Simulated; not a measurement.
# LaSe, HSE06: a self-consistent calculation at fixed positions

Program: an electronic-structure code (development build), plane waves with its own PAW datasets. The cell is a known structure type with other elements put in, at an estimated volume. It was generated, and needn't be a real material.

## Input

Lengths are in Å, energies in eV and positions fractional. Keys for the starting density, mixing and convergence are left out.

```yaml
crystal:
  lattice:
    - [0.0, 3.032349, 3.032349]
    - [3.032349, 0.0, 3.032349]
    - [3.032349, 3.032349, 0.0]
  atoms:
    - { symbol: La, position: [0.0, 0.0, 0.0] }
    - { symbol: Se, position: [0.5, 0.5, 0.5] }
kpoints:
  mp_grid: { grid: [3, 3, 3], shift: [0, 0, 0] }
magnetization:
  spin_polarized: false
scf:
  occupations: { method: fermi_dirac }
hamiltonian:
  pseudopotentials: { kind: paw }
  xc: hse06
basis:
  ecutwfc: 420
```

## Result

The hybrid ran on the mesh above. Its free energy and density were then corrected to a 5×5×5 mesh, by adding the change that a PBE run showed between the two meshes.

- Free energy: -11729.4050 eV per cell, -5864.7025 eV per atom (its zero depends on the PAW datasets)
- Valence electrons: 27
- k-points at the start of the run: 4
- Spin: not polarised

Electrons near each atom are the smooth valence density's integral over a sphere (radii in Å: La 1.40, Se 1.40). The spheres may overlap, only waves up to 11 Å⁻¹ are summed, and the values aren't ionic charges.

| Atom | Electrons |
|---|---|
| La 1 | 8.17 |
| Se 2 | 15.19 |

Long-wave Fourier components of the smooth valence density, as its integral over the cell times exp(-iG·r), in electrons:

| h k l | d, Å | Re | Im |
|---|---|---|---|
| 0 1 0 | 3.502 | -6.97 | 0.00 |
| 1 0 0 | 3.502 | -6.97 | 0.00 |
| 1 1 1 | 3.502 | -6.97 | 0.00 |
| 0 0 1 | 3.502 | -6.97 | 0.00 |
| 0 1 1 | 3.032 | 15.0 | 0.00 |
| 1 0 1 | 3.032 | 15.0 | 0.00 |
| 1 1 0 | 3.032 | 15.0 | 0.00 |
| 1 1 2 | 2.144 | 10.1 | 0.00 |
| 1 -1 0 | 2.144 | 10.1 | 0.00 |
| 0 1 -1 | 2.144 | 10.1 | 0.00 |
| 1 0 -1 | 2.144 | 10.1 | 0.00 |
| 1 2 1 | 2.144 | 10.1 | 0.00 |
| 2 1 1 | 2.144 | 10.1 | 0.00 |
| 1 2 2 | 1.829 | -6.08 | 0.00 |

This state isn't known to be the ground state.
